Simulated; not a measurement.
# In2Sb4H8Cl2, r2SCAN: a self-consistent calculation at fixed positions

Program: an electronic-structure code (development build), plane waves with its own PAW datasets. The cell is a known structure type with other elements put in, then strained and with its atoms displaced. It was generated, and needn't be a real material.

## Input

Lengths are in Å, energies in eV and positions fractional. Keys for the starting density, mixing and convergence are left out.

```yaml
crystal:
  lattice:
    - [-0.075372, 3.507407, 0.046532]
    - [8.634109, -1.94817, 0.115534]
    - [-4.150993, 1.720772, -9.274635]
  atoms:
    - { symbol: In, position: [0.180918, 0.880784, 0.566215] }
    - { symbol: In, position: [0.809712, 0.106966, 0.437131] }
    - { symbol: Sb, position: [0.465952, 0.698882, 0.765086] }
    - { symbol: Sb, position: [0.574321, 0.305537, 0.22222] }
    - { symbol: Sb, position: [0.788837, 0.67794, 0.093284] }
    - { symbol: Sb, position: [0.19559, 0.302477, 0.912507] }
    - { symbol: H, position: [0.179839, 0.499615, 0.130269] }
    - { symbol: H, position: [0.807363, 0.488844, 0.864527] }
    - { symbol: H, position: [0.367501, 0.808041, 0.004126] }
    - { symbol: H, position: [0.569147, 0.147814, 0.975846] }
    - { symbol: H, position: [0.033825, 0.847035, 0.778342] }
    - { symbol: H, position: [0.016573, 0.145761, 0.209809] }
    - { symbol: Cl, position: [0.554626, 0.6641, 0.476047] }
    - { symbol: Cl, position: [0.432359, 0.316462, 0.529083] }
    - { symbol: H, position: [0.288983, 0.927515, 0.360844] }
    - { symbol: H, position: [0.716686, 0.07308, 0.650728] }
kpoints:
  mp_grid: { grid: [5, 3, 2], shift: [0.0, 0.0, 0.5] }
magnetization:
  spin_polarized: false
scf:
  occupations: { method: fermi_dirac, width: 0.0432 }
  lower_state_search: "off"
hamiltonian:
  pseudopotentials: { kind: paw }
  xc: r2scan
basis:
  ecutwfc: 500
```

## Result

- Free energy: -39505.5999 eV per cell, -2469.1000 eV per atom (its zero depends on the PAW datasets)
- Energy extrapolated to zero smearing: -39505.5824 eV per cell
- Valence electrons: 108
- k-points at the start of the run: 15
- Spin: not polarised

Electrons near each atom are the smooth valence density's integral over a sphere (radii in Å: In 1.40, Sb 1.40, H 0.66, Cl 1.28). The spheres may overlap, only waves up to 11 Å⁻¹ are summed, and the values aren't ionic charges.

| Atom | Electrons |
|---|---|
| In 1 | 11.50 |
| In 2 | 11.52 |
| Sb 3 | 12.92 |
| Sb 4 | 12.87 |
| Sb 5 | 12.82 |
| Sb 6 | 12.83 |
| H 7 | 0.53 |
| H 8 | 0.52 |
| H 9 | 0.55 |
| H 10 | 0.53 |
| H 11 | 0.58 |
| H 12 | 0.56 |
| Cl 13 | 6.35 |
| Cl 14 | 6.35 |
| H 15 | 0.58 |
| H 16 | 0.57 |

Long-wave Fourier components of the smooth valence density, as its integral over the cell times exp(-iG·r), in electrons:

| h k l | d, Å | Re | Im |
|---|---|---|---|
| 0 0 1 | 9.228 | -5.22 | 0.37 |
| 0 1 0 | 7.798 | -5.38 | -0.09 |
| 0 1 -1 | 7.780 | -4.97 | -3.31 |
| 0 1 1 | 5.009 | -34.1 | -0.60 |
| 0 1 -2 | 4.995 | -9.96 | -3.65 |
| 0 0 2 | 4.614 | 10.4 | -2.65 |
| 0 2 -1 | 4.296 | -9.24 | 1.58 |
| 0 2 0 | 3.899 | -32.5 | -1.95 |
| 0 2 -2 | 3.890 | 2.01 | -2.52 |
| 1 -1 1 | 3.439 | -7.29 | 0.91 |
| 1 0 0 | 3.398 | -13.1 | 1.99 |
| 0 1 2 | 3.395 | 23.8 | 0.74 |
| 0 1 -3 | 3.388 | -24.1 | 0.57 |
| 1 -1 0 | 3.358 | 13.8 | -0.43 |

This state isn't known to be the ground state.
